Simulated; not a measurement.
# Yb2In2, PBE +U: a self-consistent calculation at fixed positions

Program: an electronic-structure code (development build), plane waves with its own PAW datasets. The cell matches entry 1538827 of the Crystallography Open Database, at 0.972 times its volume per atom.

## Input

Lengths are in Å, energies in eV and positions fractional. Keys for the starting density, mixing and convergence are left out.

```yaml
crystal:
  lattice:
    - [3.77221474, 3.77221474, 0.0]
    - [3.77221474, -3.77221474, 0.0]
    - [0.0, 0.0, 3.77221474]
  atoms:
    - { symbol: Yb, position: [0.0, 0.5, 0.5] }
    - { symbol: Yb, position: [0.5, 0.0, 0.5] }
    - { symbol: In, position: [0.0, 0.0, 0.0] }
    - { symbol: In, position: [0.5, 0.5, 0.0] }
kpoints:
  mp_grid: { grid: [4, 4, 5], shift: [0.0, 0.0, 0.0] }
magnetization:
  spin_polarized: true
scf:
  occupations: { method: fermi_dirac }
hamiltonian:
  pseudopotentials: { kind: paw }
  xc: pbe
  hubbard:
    projectors: all-electron-ortho-atomic
    sites: [{ species: Yb, l: f, u_eff: 2.12 }]
basis:
  ecutwfc: 420
```

## Result

- Free energy: -38787.2100 eV per cell, -9696.8025 eV per atom (its zero depends on the PAW datasets)
- Energy extrapolated to zero smearing: -38787.1598 eV per cell
- Valence electrons: 74
- k-points at the start of the run: 18
- Spin: collinear, with every site's spin moment under 0.01 μB

Electrons near each atom are the smooth valence density's integral over a sphere (radii in Å: Yb 1.40, In 1.40). The spheres may overlap, only waves up to 11 Å⁻¹ are summed, and the values aren't ionic charges.

| Atom | Electrons |
|---|---|
| Yb 1 | 22.08 |
| Yb 2 | 22.08 |
| In 3 | 11.51 |
| In 4 | 11.51 |

Long-wave Fourier components of the smooth valence density, as its integral over the cell times exp(-iG·r), in electrons:

| h k l | d, Å | Re | Im |
|---|---|---|---|
| 0 0 1 | 3.772 | -18.9 | 0.00 |
| 1 1 0 | 3.772 | -18.9 | 0.00 |
| 1 -1 0 | 3.772 | -18.9 | 0.00 |
| 0 2 0 | 2.667 | 44.0 | 0.00 |
| 1 1 1 | 2.667 | 44.0 | 0.00 |
| 1 1 -1 | 2.667 | 44.0 | 0.00 |
| 1 -1 1 | 2.667 | 44.0 | 0.00 |
| 1 -1 -1 | 2.667 | 44.0 | 0.00 |
| 2 0 0 | 2.667 | 44.0 | 0.00 |
| 0 2 1 | 2.178 | -15.7 | 0.00 |
| 0 2 -1 | 2.178 | -15.7 | 0.00 |
| 2 0 1 | 2.178 | -15.7 | 0.00 |
| 2 0 -1 | 2.178 | -15.7 | 0.00 |
| 0 0 2 | 1.886 | 31.1 | 0.00 |

This state isn't known to be the ground state.
